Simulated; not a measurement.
# ZnS, r2SCAN: a self-consistent calculation at fixed positions

Program: an electronic-structure code (development build), plane waves with its own PAW datasets. The cell matches entry 1539414 of the Crystallography Open Database, at 1.009 times its volume per atom.

## Input

Lengths are in Å, energies in eV and positions fractional. Keys for the starting density, mixing and convergence are left out.

```yaml
crystal:
  lattice:
    - [0.0, 2.745732, 2.745732]
    - [2.745732, 0.0, 2.745732]
    - [2.745732, 2.745732, 0.0]
  atoms:
    - { symbol: Zn, position: [0.25, 0.25, 0.25] }
    - { symbol: S, position: [0.0, 0.0, 0.0] }
kpoints:
  mp_grid: { grid: [6, 6, 6], shift: [0.0, 0.0, 0.0] }
magnetization:
  spin_polarized: false
scf:
  occupations: { method: fermi_dirac }
  lower_state_search: "off"
hamiltonian:
  pseudopotentials: { kind: paw }
  xc: r2scan
basis:
  ecutwfc: 500
```

## Result

- Free energy: -4233.4183 eV per cell, -2116.7092 eV per atom (its zero depends on the PAW datasets)
- Energy extrapolated to zero smearing: -4233.4183 eV per cell
- Valence electrons: 18
- k-points at the start of the run: 16
- Spin: not polarised

Electrons near each atom are the smooth valence density's integral over a sphere (radii in Å: Zn 1.40, S 1.32). The spheres may overlap, only waves up to 11 Å⁻¹ are summed, and the values aren't ionic charges.

| Atom | Electrons |
|---|---|
| Zn 1 | 11.33 |
| S 2 | 5.43 |

Long-wave Fourier components of the smooth valence density, as its integral over the cell times exp(-iG·r), in electrons:

| h k l | d, Å | Re | Im |
|---|---|---|---|
| 1 1 1 | 3.171 | 2.91 | 8.64 |
| 0 1 0 | 3.171 | 2.91 | -8.64 |
| 1 0 0 | 3.171 | 2.91 | -8.64 |
| 0 0 1 | 3.171 | 2.91 | -8.64 |
| 0 1 1 | 2.746 | -5.79 | 0.00 |
| 1 0 1 | 2.746 | -5.79 | 0.00 |
| 1 1 0 | 2.746 | -5.79 | 0.00 |
| 1 1 2 | 1.942 | 6.94 | 0.00 |
| 1 2 1 | 1.942 | 6.94 | 0.00 |
| 1 -1 0 | 1.942 | 6.94 | 0.00 |
| 2 1 1 | 1.942 | 6.94 | 0.00 |
| 0 1 -1 | 1.942 | 6.94 | 0.00 |
| 1 0 -1 | 1.942 | 6.94 | 0.00 |
| 1 -1 1 | 1.656 | 0.14 | -5.40 |

This state isn't known to be the ground state.
